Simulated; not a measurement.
# Zn2Cr4S8, a composed functional: a self-consistent calculation at fixed positions

Program: an electronic-structure code (development build), plane waves with its own PAW datasets. The cell is a slab in vacuum. It was generated, and needn't be a real material.

## Input

Lengths are in Å, energies in eV and positions fractional. Keys for the starting density, mixing and convergence are left out.

```yaml
crystal:
  lattice:
    - [6.720403, 0.0, 0.0]
    - [3.355099, 6.147446, 0.0]
    - [0.0, 0.0, 21.69489955]
  atoms:
    - { symbol: Zn, position: [0.391437, 0.341702, 0.57144354] }
    - { symbol: Zn, position: [0.044738, 0.007637, 0.50647472] }
    - { symbol: Cr, position: [0.549126, 0.551701, 0.40437313] }
    - { symbol: Cr, position: [0.683717, 0.653611, 0.53852705] }
    - { symbol: Cr, position: [0.550155, 0.036073, 0.39179716] }
    - { symbol: Cr, position: [0.022864, 0.541167, 0.40210155] }
    - { symbol: S, position: [0.56398, 0.522758, 0.60271288] }
    - { symbol: S, position: [0.021365, 0.004938, 0.60820284] }
    - { symbol: S, position: [0.552091, 0.965674, 0.60149932] }
    - { symbol: S, position: [0.385931, 0.847979, 0.46253773] }
    - { symbol: S, position: [0.366706, 0.375962, 0.45970784] }
    - { symbol: S, position: [0.851395, 0.844348, 0.46902635] }
    - { symbol: S, position: [0.004068, 0.50967, 0.60749725] }
    - { symbol: S, position: [0.844754, 0.387931, 0.46134896] }
kpoints:
  mp_grid: { grid: [3, 3, 1], shift: [0.0, 0.0, 0.0] }
magnetization:
  spin_polarized: false
scf:
  occupations: { method: fermi_dirac }
  lower_state_search: "off"
hamiltonian:
  pseudopotentials: { kind: paw }
  xc: { exchange: r2scan, correlation: pbe }
efield:
  axis: 3
  dipole_correction: true
basis:
  ecutwfc: 500
```

## Result

- Free energy: -27418.1672 eV per cell, -1958.4405 eV per atom (its zero depends on the PAW datasets)
- Energy extrapolated to zero smearing: -27417.8658 eV per cell
- Valence electrons: 128
- k-points at the start of the run: 5
- Spin: not polarised

Electrons near each atom are the smooth valence density's integral over a sphere (radii in Å: Zn 1.40, Cr 1.40, S 1.32). The spheres may overlap, only waves up to 11 Å⁻¹ are summed, and the values aren't ionic charges.

| Atom | Electrons |
|---|---|
| Zn 1 | 11.37 |
| Zn 2 | 11.60 |
| Cr 3 | 13.39 |
| Cr 4 | 13.74 |
| Cr 5 | 12.82 |
| Cr 6 | 13.09 |
| S 7 | 5.45 |
| S 8 | 5.03 |
| S 9 | 5.12 |
| S 10 | 5.51 |
| S 11 | 5.39 |
| S 12 | 5.42 |
| S 13 | 5.11 |
| S 14 | 5.58 |

Long-wave Fourier components of the smooth valence density, as its integral over the cell times exp(-iG·r), in electrons:

| h k l | d, Å | Re | Im |
|---|---|---|---|
| 0 0 1 | 21.695 | -111 | -6.36 |
| 0 0 2 | 10.847 | 68.6 | 10.3 |
| 0 0 3 | 7.232 | -18.7 | -9.99 |
| 0 1 0 | 6.147 | -15.6 | 8.57 |
| 0 1 1 | 5.915 | 15.8 | -5.15 |
| 0 1 -1 | 5.915 | 10.2 | -10.8 |
| 1 0 0 | 5.899 | -14.9 | 11.3 |
| 1 1 0 | 5.895 | -11.0 | -2.18 |
| 1 0 1 | 5.692 | 14.1 | -6.00 |
| 1 0 -1 | 5.692 | 9.28 | -13.5 |
| 1 1 1 | 5.689 | 9.70 | 8.93 |
| 1 1 -1 | 5.689 | 6.00 | -2.36 |
| 0 0 4 | 5.424 | -19.5 | 5.09 |
| 0 1 2 | 5.348 | -10.6 | 2.04 |

This state isn't known to be the ground state.
